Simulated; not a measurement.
# SbGaTi2Co4, PBE: a self-consistent calculation at fixed positions

Program: an electronic-structure code (development build), plane waves with its own PAW datasets. The cell is a crystal's, with a point defect. It was generated, and needn't be a real material.

## Input

Lengths are in Å, energies in eV and positions fractional. Keys for the starting density, mixing and convergence are left out.

```yaml
crystal:
  lattice:
    - [-2.869495, 5.827733, 2.828616]
    - [2.96518, -0.044217, 3.012735]
    - [2.905959, 2.924596, 0.015004]
  atoms:
    - { symbol: Sb, position: [0.008204, 0.95373, 0.046273] }
    - { symbol: Ga, position: [0.46653, 0.44329, 0.053114] }
    - { symbol: Ti, position: [0.257703, 0.726779, 0.482886] }
    - { symbol: Ti, position: [0.728146, 0.21776, 0.518253] }
    - { symbol: Co, position: [0.132154, 0.354168, 0.310063] }
    - { symbol: Co, position: [0.630713, 0.858305, 0.238773] }
    - { symbol: Co, position: [0.366705, 0.135348, 0.785493] }
    - { symbol: Co, position: [0.83447, 0.596898, 0.761584] }
kpoints:
  mp_grid: { grid: [3, 5, 5], shift: [0.0, 0.5, 0.0] }
magnetization:
  spin_polarized: false
scf:
  occupations: { method: fermi_dirac, width: 0.0743 }
  lower_state_search: "off"
hamiltonian:
  pseudopotentials: { kind: paw }
  xc: pbe
basis:
  ecutwfc: 420
```

## Result

- Free energy: -35773.4203 eV per cell, -4471.6775 eV per atom (its zero depends on the PAW datasets)
- Energy extrapolated to zero smearing: -35773.3530 eV per cell
- Valence electrons: 120
- k-points at the start of the run: 38
- Spin: not polarised

Electrons near each atom are the smooth valence density's integral over a sphere (radii in Å: Sb 1.40, Ga 1.40, Ti 1.40, Co 1.39). The spheres may overlap, only waves up to 11 Å⁻¹ are summed, and the values aren't ionic charges.

| Atom | Electrons |
|---|---|
| Sb 1 | 13.64 |
| Ga 2 | 12.71 |
| Ti 3 | 11.38 |
| Ti 4 | 11.31 |
| Co 5 | 17.28 |
| Co 6 | 17.05 |
| Co 7 | 17.27 |
| Co 8 | 17.05 |

Long-wave Fourier components of the smooth valence density, as its integral over the cell times exp(-iG·r), in electrons:

| h k l | d, Å | Re | Im |
|---|---|---|---|
| 1 0 0 | 6.642 | -3.18 | -1.45 |
| 0 1 0 | 3.622 | -1.10 | -3.20 |
| 1 0 1 | 3.544 | -7.57 | -0.45 |
| 0 1 1 | 3.541 | 9.11 | -0.17 |
| 1 -1 0 | 3.462 | 9.87 | -2.85 |
| 1 1 1 | 3.394 | 7.11 | -1.19 |
| 0 0 1 | 3.370 | 2.51 | -5.32 |
| 2 0 0 | 3.321 | -7.24 | -0.12 |
| 1 1 0 | 2.957 | -18.9 | 3.06 |
| 2 0 1 | 2.929 | -16.2 | 0.54 |
| 1 -1 -1 | 2.910 | -17.1 | -6.53 |
| 2 -1 0 | 2.712 | 2.36 | -2.59 |
| 2 1 1 | 2.680 | 9.85 | -0.43 |
| 1 0 -1 | 2.656 | -0.54 | 1.40 |

This state isn't known to be the ground state.
